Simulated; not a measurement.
# Rh6Cd2, PBEsol +U: a self-consistent calculation at fixed positions

Program: an electronic-structure code (development build), plane waves with its own PAW datasets. The cell is a known structure type with other elements put in, then strained and with its atoms displaced. It was generated, and needn't be a real material.

## Input

Lengths are in Å, energies in eV and positions fractional. Keys for the starting density, mixing and convergence are left out.

```yaml
crystal:
  lattice:
    - [-0.014893, 0.033688, 6.082776]
    - [4.906215, -3.464259, 3.010188]
    - [4.920585, 3.46352, -3.034172]
  atoms:
    - { symbol: Rh, position: [0.509314, 0.983112, 0.505632], spin: 1.0 }
    - { symbol: Rh, position: [0.010274, 0.995173, 0.509284], spin: 1.0 }
    - { symbol: Rh, position: [0.509488, 0.488994, 0.004344], spin: 1.0 }
    - { symbol: Rh, position: [0.002521, 0.496701, 0.994087], spin: 1.0 }
    - { symbol: Cd, position: [0.498454, 0.995977, 0.003456] }
    - { symbol: Rh, position: [0.491059, 0.505645, 0.496317], spin: 1.0 }
    - { symbol: Rh, position: [0.010117, 0.499419, 0.497294], spin: 1.0 }
    - { symbol: Cd, position: [0.003106, 0.007857, 0.998895] }
kpoints:
  mp_grid: { grid: [4, 3, 3], shift: [0.5, 0.0, 0.0] }
magnetization:
  spin_polarized: true
  magnetic_field: 53.5
scf:
  occupations: { method: fermi_dirac, width: 0.0693 }
hamiltonian:
  pseudopotentials: { kind: paw }
  xc: pbesol
  hubbard:
    projectors: all-electron-ortho-atomic
    sites: [{ species: Rh, l: d, u_eff: 0.53 }]
basis:
  ecutwfc: 420
```

## Result

- Free energy: -54383.8892 eV per cell, -6797.9861 eV per atom (its zero depends on the PAW datasets)
- Energy extrapolated to zero smearing: -54383.7708 eV per cell
- Valence electrons: 142
- k-points at the start of the run: 18
- Spin: collinear
- Total spin moment of the cell: about 7.0 μB

Electrons near each atom are the smooth valence density's integral over a sphere (radii in Å: Rh 1.40, Cd 1.40). The spheres may overlap, only waves up to 11 Å⁻¹ are summed, and the values aren't ionic charges. The spin moments are the program's own, from other spheres that don't overlap.

| Atom | Electrons | Spin moment, μB |
|---|---|---|
| Rh 1 | 15.62 | 1.19 |
| Rh 2 | 15.62 | 1.18 |
| Rh 3 | 15.62 | 1.19 |
| Rh 4 | 15.62 | 1.18 |
| Cd 5 | 18.49 | -0.04 |
| Rh 6 | 15.59 | 1.29 |
| Rh 7 | 15.59 | 1.29 |
| Cd 8 | 18.49 | -0.04 |

Long-wave Fourier components of the smooth valence density, as its integral over the cell times exp(-iG·r), in electrons:

| h k l | d, Å | Re | Im |
|---|---|---|---|
| 0 1 0 | 5.681 | 5.53 | 0.73 |
| 0 0 1 | 5.680 | 5.62 | 0.68 |
| 1 0 -1 | 5.183 | 0.02 | 0.10 |
| 1 1 0 | 5.161 | 0.00 | -1.74 |
| 0 1 1 | 4.913 | 5.59 | -2.56 |
| 1 0 0 | 4.606 | 0.01 | -1.63 |
| 1 1 -1 | 4.555 | -0.11 | -1.46 |
| 0 1 -1 | 3.481 | 5.66 | -4.69 |
| 1 -1 -1 | 3.366 | -0.14 | -2.95 |
| 1 1 1 | 3.354 | 0.03 | -1.57 |
| 1 0 -2 | 3.346 | -0.10 | -3.02 |
| 1 2 0 | 3.335 | 0.08 | -5.49 |
| 2 1 -1 | 3.041 | 5.34 | -0.39 |
| 0 2 1 | 2.964 | 5.57 | -0.47 |

This state isn't known to be the ground state.
